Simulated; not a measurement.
# Mg2Sr2, PBE: a self-consistent calculation at fixed positions

Program: an electronic-structure code (development build), plane waves with its own PAW datasets. The cell is disordered. It was generated, and needn't be a real material.

## Input

Lengths are in Å, energies in eV and positions fractional. Keys for the starting density, mixing and convergence are left out.

```yaml
crystal:
  lattice:
    - [5.4937, 0.247032, -0.485721]
    - [-0.518598, 5.25339, -0.179381]
    - [0.515507, -0.786321, 4.662568]
  atoms:
    - { symbol: Mg, position: [0.807879, 0.049064, 0.689618] }
    - { symbol: Mg, position: [0.488604, 0.590939, 0.789851] }
    - { symbol: Sr, position: [0.984055, 0.608805, 0.153082] }
    - { symbol: Sr, position: [0.419898, 0.144411, 0.216404] }
kpoints:
  mp_grid: { grid: [3, 4, 4], shift: [0.5, 0.5, 0.5] }
magnetization:
  spin_polarized: false
scf:
  occupations: { method: fermi_dirac, width: 0.0368 }
  lower_state_search: "off"
hamiltonian:
  pseudopotentials: { kind: paw }
  xc: pbe
basis:
  ecutwfc: 420
```

## Result

- Free energy: -10935.1038 eV per cell, -2733.7759 eV per atom (its zero depends on the PAW datasets)
- Energy extrapolated to zero smearing: -10935.0942 eV per cell
- Valence electrons: 40
- k-points at the start of the run: 24
- Spin: not polarised

Electrons near each atom are the smooth valence density's integral over a sphere (radii in Å: Mg 1.40, Sr 1.40). The spheres may overlap, only waves up to 11 Å⁻¹ are summed, and the values aren't ionic charges.

| Atom | Electrons |
|---|---|
| Mg 1 | 8.88 |
| Mg 2 | 8.92 |
| Sr 3 | 8.06 |
| Sr 4 | 8.07 |

Long-wave Fourier components of the smooth valence density, as its integral over the cell times exp(-iG·r), in electrons:

| h k l | d, Å | Re | Im |
|---|---|---|---|
| 1 0 0 | 5.514 | -4.78 | 4.73 |
| 0 1 0 | 5.160 | -0.18 | 0.92 |
| 0 0 1 | 4.652 | 4.31 | 3.74 |
| 0 1 -1 | 3.880 | -2.91 | 2.37 |
| 1 -1 0 | 3.862 | 1.60 | 2.59 |
| 1 1 0 | 3.680 | 1.67 | 7.64 |
| 1 0 1 | 3.562 | -8.96 | -7.59 |
| 1 0 -1 | 3.549 | 7.32 | 1.62 |
| 1 -1 1 | 3.233 | -19.4 | 5.04 |
| 0 1 1 | 3.145 | -8.48 | 3.40 |
| 1 1 -1 | 3.115 | -5.35 | -18.7 |
| 1 -1 -1 | 2.764 | 16.0 | -12.6 |
| 2 0 0 | 2.757 | 7.93 | 9.84 |
| 1 1 1 | 2.701 | -1.16 | 14.9 |

This state isn't known to be the ground state.
